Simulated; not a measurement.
# Cs2TeS6Na, PBE: a self-consistent calculation at fixed positions

Program: an electronic-structure code (development build), plane waves with its own PAW datasets. The cell is a slab in vacuum. It was generated, and needn't be a real material.

## Input

Lengths are in Å, energies in eV and positions fractional. Keys for the starting density, mixing and convergence are left out.

```yaml
crystal:
  lattice:
    - [7.180819, 0.0, 0.0]
    - [0.018449, 10.205382, 0.0]
    - [0.0, 0.0, 15.128483]
  atoms:
    - { symbol: Cs, position: [0.921084, 0.151947, 0.184367] }
    - { symbol: Cs, position: [0.916633, 0.626394, 0.189126] }
    - { symbol: Te, position: [0.390167, 0.395069, 0.181225] }
    - { symbol: S, position: [0.109342, 0.38376, 0.073076] }
    - { symbol: S, position: [0.12566, 0.873736, 0.05409] }
    - { symbol: S, position: [0.653969, 0.910338, 0.055749] }
    - { symbol: S, position: [0.58556, 0.378823, 0.072654] }
    - { symbol: S, position: [0.406992, 0.13498, 0.18318] }
    - { symbol: S, position: [0.39232, 0.620713, 0.182239] }
    - { symbol: Na, position: [0.370256, 0.893902, 0.202637] }
kpoints:
  mp_grid: { grid: [3, 2, 1], shift: [0.5, 0.0, 0.0] }
magnetization:
  spin_polarized: false
scf:
  occupations: { method: fermi_dirac }
  lower_state_search: "off"
hamiltonian:
  pseudopotentials: { kind: paw }
  xc: pbe
basis:
  ecutwfc: 420
```

## Result

- Free energy: -25218.2838 eV per cell, -2521.8284 eV per atom (its zero depends on the PAW datasets)
- Energy extrapolated to zero smearing: -25218.0229 eV per cell
- Valence electrons: 79
- k-points at the start of the run: 4
- Spin: not polarised

Electrons near each atom are the smooth valence density's integral over a sphere (radii in Å: Cs 1.40, Te 1.40, S 1.32, Na 1.40). The spheres may overlap, only waves up to 11 Å⁻¹ are summed, and the values aren't ionic charges.

| Atom | Electrons |
|---|---|
| Cs 1 | 6.69 |
| Cs 2 | 6.69 |
| Te 3 | 14.29 |
| S 4 | 5.08 |
| S 5 | 4.85 |
| S 6 | 4.81 |
| S 7 | 5.34 |
| S 8 | 5.10 |
| S 9 | 5.30 |
| Na 10 | 8.30 |

Long-wave Fourier components of the smooth valence density, as its integral over the cell times exp(-iG·r), in electrons:

| h k l | d, Å | Re | Im |
|---|---|---|---|
| 0 0 1 | 15.129 | 42.3 | -57.7 |
| 0 1 0 | 10.205 | -5.97 | -5.69 |
| 0 1 1 | 8.460 | -7.62 | 3.09 |
| 0 1 -1 | 8.460 | 2.68 | -9.07 |
| 0 0 2 | 7.564 | -18.7 | -49.4 |
| 1 0 0 | 7.181 | -12.5 | -14.5 |
| 1 0 1 | 6.487 | -17.6 | 6.23 |
| 1 0 -1 | 6.487 | 8.59 | -17.1 |
| 0 1 2 | 6.077 | -1.70 | 8.62 |
| 0 1 -2 | 6.077 | 9.94 | -3.68 |
| 1 1 0 | 5.878 | 2.18 | 7.77 |
| 1 -1 0 | 5.868 | 4.99 | -0.43 |
| 1 1 1 | 5.479 | 6.26 | 3.81 |
| 1 1 -1 | 5.479 | -3.61 | 7.04 |

This state isn't known to be the ground state.
